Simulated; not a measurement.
# Cd2V4O8, PBE +U: a self-consistent calculation at fixed positions

Program: an electronic-structure code (development build), plane waves with its own PAW datasets. The cell matches entry 9012330 of the Crystallography Open Database, at 0.979 times its volume per atom.

## Input

Lengths are in Å, energies in eV and positions fractional. Keys for the starting density, mixing and convergence are left out.

```yaml
crystal:
  lattice:
    - [0.0, 4.31656998, 4.31656998]
    - [4.31656998, 0.0, 4.31656998]
    - [4.31656998, 4.31656998, 0.0]
  atoms:
    - { symbol: Cd, position: [0.0, 0.0, 0.0], spin: 0.0 }
    - { symbol: Cd, position: [0.25, 0.25, 0.25], spin: 0.0 }
    - { symbol: V, position: [0.625, 0.625, 0.625], spin: 2.0 }
    - { symbol: V, position: [0.125, 0.625, 0.625], spin: -2.0 }
    - { symbol: V, position: [0.625, 0.625, 0.125], spin: 2.0 }
    - { symbol: V, position: [0.625, 0.125, 0.625], spin: -2.0 }
    - { symbol: O, position: [0.394, 0.394, 0.394], spin: 0.0 }
    - { symbol: O, position: [0.432, 0.856, 0.856], spin: 0.0 }
    - { symbol: O, position: [0.394, 0.394, 0.818], spin: 0.0 }
    - { symbol: O, position: [0.856, 0.432, 0.856], spin: 0.0 }
    - { symbol: O, position: [0.818, 0.394, 0.394], spin: 0.0 }
    - { symbol: O, position: [0.856, 0.856, 0.856], spin: 0.0 }
    - { symbol: O, position: [0.394, 0.818, 0.394], spin: 0.0 }
    - { symbol: O, position: [0.856, 0.856, 0.432], spin: 0.0 }
kpoints:
  mp_grid: { grid: [4, 4, 4], shift: [0.0, 0.0, 0.0] }
magnetization:
  spin_polarized: true
scf:
  occupations: { method: fermi_dirac }
hamiltonian:
  pseudopotentials: { kind: paw }
  xc: pbe
  hubbard:
    projectors: all-electron-ortho-atomic
    sites: [{ species: V, l: d, u_eff: 5.21 }]
basis:
  ecutwfc: 420
```

## Result

- Free energy: -32692.3781 eV per cell, -2335.1699 eV per atom (its zero depends on the PAW datasets)
- Energy extrapolated to zero smearing: -32692.3781 eV per cell
- Valence electrons: 140
- k-points at the start of the run: 36 (the crystal's symmetry wasn't imposed)
- Spin: collinear
- Total spin moment of the cell: about 0.0 μB

Electrons near each atom are the smooth valence density's integral over a sphere (radii in Å: Cd 1.40, V 1.40, O 0.95). The spheres may overlap, only waves up to 11 Å⁻¹ are summed, and the values aren't ionic charges. The spin moments are the program's own, from other spheres that don't overlap.

| Atom | Electrons | Spin moment, μB |
|---|---|---|
| Cd 1 | 18.90 | 0.00 |
| Cd 2 | 18.90 | 0.00 |
| V 3 | 12.81 | 1.55 |
| V 4 | 12.81 | -1.55 |
| V 5 | 12.81 | 1.55 |
| V 6 | 12.81 | -1.55 |
| O 7 | 5.80 | 0.01 |
| O 8 | 5.80 | -0.01 |
| O 9 | 5.80 | -0.01 |
| O 10 | 5.80 | 0.01 |
| O 11 | 5.80 | -0.01 |
| O 12 | 5.80 | 0.01 |
| O 13 | 5.80 | 0.01 |
| O 14 | 5.80 | -0.01 |

Long-wave Fourier components of the smooth valence density, as its integral over the cell times exp(-iG·r), in electrons:

| h k l | d, Å | Re | Im |
|---|---|---|---|
| 0 0 1 | 4.984 | -3.60 | 3.60 |
| 0 1 0 | 4.984 | -3.60 | 3.60 |
| 1 0 0 | 4.984 | -3.60 | 3.60 |
| 1 1 1 | 4.984 | -3.60 | -3.60 |
| 0 1 -1 | 3.052 | 29.4 | 0.00 |
| 1 0 -1 | 3.052 | 29.3 | 0.00 |
| 1 1 2 | 3.052 | 29.3 | 0.00 |
| 1 -1 0 | 3.052 | 29.3 | 0.00 |
| 1 2 1 | 3.052 | 29.3 | 0.00 |
| 2 1 1 | 3.052 | 29.4 | 0.00 |
| 0 1 2 | 2.603 | 21.1 | 21.1 |
| 0 2 1 | 2.603 | 21.1 | 21.1 |
| 1 0 2 | 2.603 | 21.1 | 21.1 |
| 1 1 -1 | 2.603 | 21.1 | -21.1 |

This state isn't known to be the ground state.
